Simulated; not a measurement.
# ZrP, a composed functional: a self-consistent calculation at fixed positions

Program: an electronic-structure code (development build), plane waves with its own PAW datasets. The cell is a crystal's, with a point defect. It was generated, and needn't be a real material.

## Input

Lengths are in Å, energies in eV and positions fractional. Keys for the starting density, mixing and convergence are left out.

```yaml
crystal:
  lattice:
    - [2.802865, 0.040589, -0.013385]
    - [-1.366282, 2.34378, 0.019571]
    - [-0.021403, 0.023778, 4.48984]
  atoms:
    - { symbol: Zr, position: [0.166589, 0.516681, 0.288553] }
    - { symbol: P, position: [0.629252, 0.223403, 0.761378] }
kpoints:
  mp_grid: { grid: [5, 5, 3], shift: [0, 0, 0] }
magnetization:
  spin_polarized: false
scf:
  occupations: { method: gaussian, width: 0.1304 }
hamiltonian:
  pseudopotentials: { kind: paw }
  xc:
    exchange: pbe
    correlation: pbe
    exx: { coeff: 0.302, omega: 0.151 }
basis:
  ecutwfc: 420
```

## Result

The hybrid ran on the mesh above. Its free energy and density were then corrected to a 7×7×4 mesh, by adding the change that a PBE run showed between the two meshes.

- Free energy: -4942.7271 eV per cell, -2471.3635 eV per atom (its zero depends on the PAW datasets)
- Valence electrons: 17
- k-points at the start of the run: 38
- Spin: not polarised

Electrons near each atom are the smooth valence density's integral over a sphere (radii in Å: Zr 1.40, P 1.39). The spheres may overlap, only waves up to 11 Å⁻¹ are summed, and the values aren't ionic charges.

| Atom | Electrons |
|---|---|
| Zr 1 | 10.69 |
| P 2 | 4.76 |

Long-wave Fourier components of the smooth valence density, as its integral over the cell times exp(-iG·r), in electrons:

| h k l | d, Å | Re | Im |
|---|---|---|---|
| 0 0 1 | 4.489 | -1.86 | -5.18 |
| 1 0 0 | 2.442 | 1.59 | -3.09 |
| 1 -1 0 | 2.380 | -3.25 | 2.95 |
| 0 1 0 | 2.363 | -4.03 | -0.41 |
| 0 0 2 | 2.245 | -4.11 | 1.94 |
| 1 0 -1 | 2.148 | 2.92 | 2.86 |
| 1 0 1 | 2.143 | -3.82 | -1.31 |
| 1 -1 -1 | 2.115 | -2.52 | -2.26 |
| 0 1 1 | 2.101 | 1.64 | 3.25 |
| 1 -1 1 | 2.091 | 3.37 | 0.87 |
| 0 1 -1 | 2.082 | 0.04 | -3.40 |
| 1 0 -2 | 1.655 | -1.81 | 1.20 |
| 1 0 2 | 1.650 | -0.19 | 2.12 |
| 1 -1 -2 | 1.644 | 1.62 | -1.01 |

This state isn't known to be the ground state.
